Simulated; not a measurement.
# LuAg, a composed functional: a self-consistent calculation at fixed positions

Program: an electronic-structure code (development build), plane waves with its own PAW datasets. The cell is a known structure type with other elements put in, at an estimated volume. It was generated, and needn't be a real material.

## Input

Lengths are in Å, energies in eV and positions fractional. Keys for the starting density, mixing and convergence are left out.

```yaml
crystal:
  lattice:
    - [3.561536, 0.0, 0.0]
    - [0.0, 3.561536, 0.0]
    - [0.0, 0.0, 3.561536]
  atoms:
    - { symbol: Lu, position: [0.0, 0.0, 0.0] }
    - { symbol: Ag, position: [0.5, 0.5, 0.5] }
kpoints:
  mp_grid: { grid: [5, 5, 5], shift: [0.0, 0.0, 0.0] }
magnetization:
  spin_polarized: false
scf:
  occupations: { method: fermi_dirac }
  lower_state_search: "off"
hamiltonian:
  pseudopotentials: { kind: paw }
  xc: { exchange: { rpw86: 0.51, b88: 0.49 }, correlation: lda }
basis:
  ecutwfc: 420
```

## Result

- Free energy: -22545.0837 eV per cell, -11272.5419 eV per atom (its zero depends on the PAW datasets)
- Energy extrapolated to zero smearing: -22545.0706 eV per cell
- Valence electrons: 44
- k-points at the start of the run: 10
- Spin: not polarised

Electrons near each atom are the smooth valence density's integral over a sphere (radii in Å: Lu 1.40, Ag 1.40). The spheres may overlap, only waves up to 11 Å⁻¹ are summed, and the values aren't ionic charges.

| Atom | Electrons |
|---|---|
| Lu 1 | 22.83 |
| Ag 2 | 18.23 |

Long-wave Fourier components of the smooth valence density, as its integral over the cell times exp(-iG·r), in electrons:

| h k l | d, Å | Re | Im |
|---|---|---|---|
| 0 0 1 | 3.562 | 4.60 | 0.00 |
| 0 1 0 | 3.562 | 4.60 | 0.00 |
| 1 0 0 | 3.562 | 4.60 | 0.00 |
| 0 1 1 | 2.518 | 26.2 | 0.00 |
| 0 1 -1 | 2.518 | 26.2 | 0.00 |
| 1 0 1 | 2.518 | 26.2 | 0.00 |
| 1 0 -1 | 2.518 | 26.2 | 0.00 |
| 1 1 0 | 2.518 | 26.2 | 0.00 |
| 1 -1 0 | 2.518 | 26.2 | 0.00 |
| 1 1 1 | 2.056 | 4.41 | 0.00 |
| 1 1 -1 | 2.056 | 4.41 | 0.00 |
| 1 -1 1 | 2.056 | 4.41 | 0.00 |
| 1 -1 -1 | 2.056 | 4.41 | 0.00 |
| 0 0 2 | 1.781 | 17.9 | 0.00 |

This state isn't known to be the ground state.
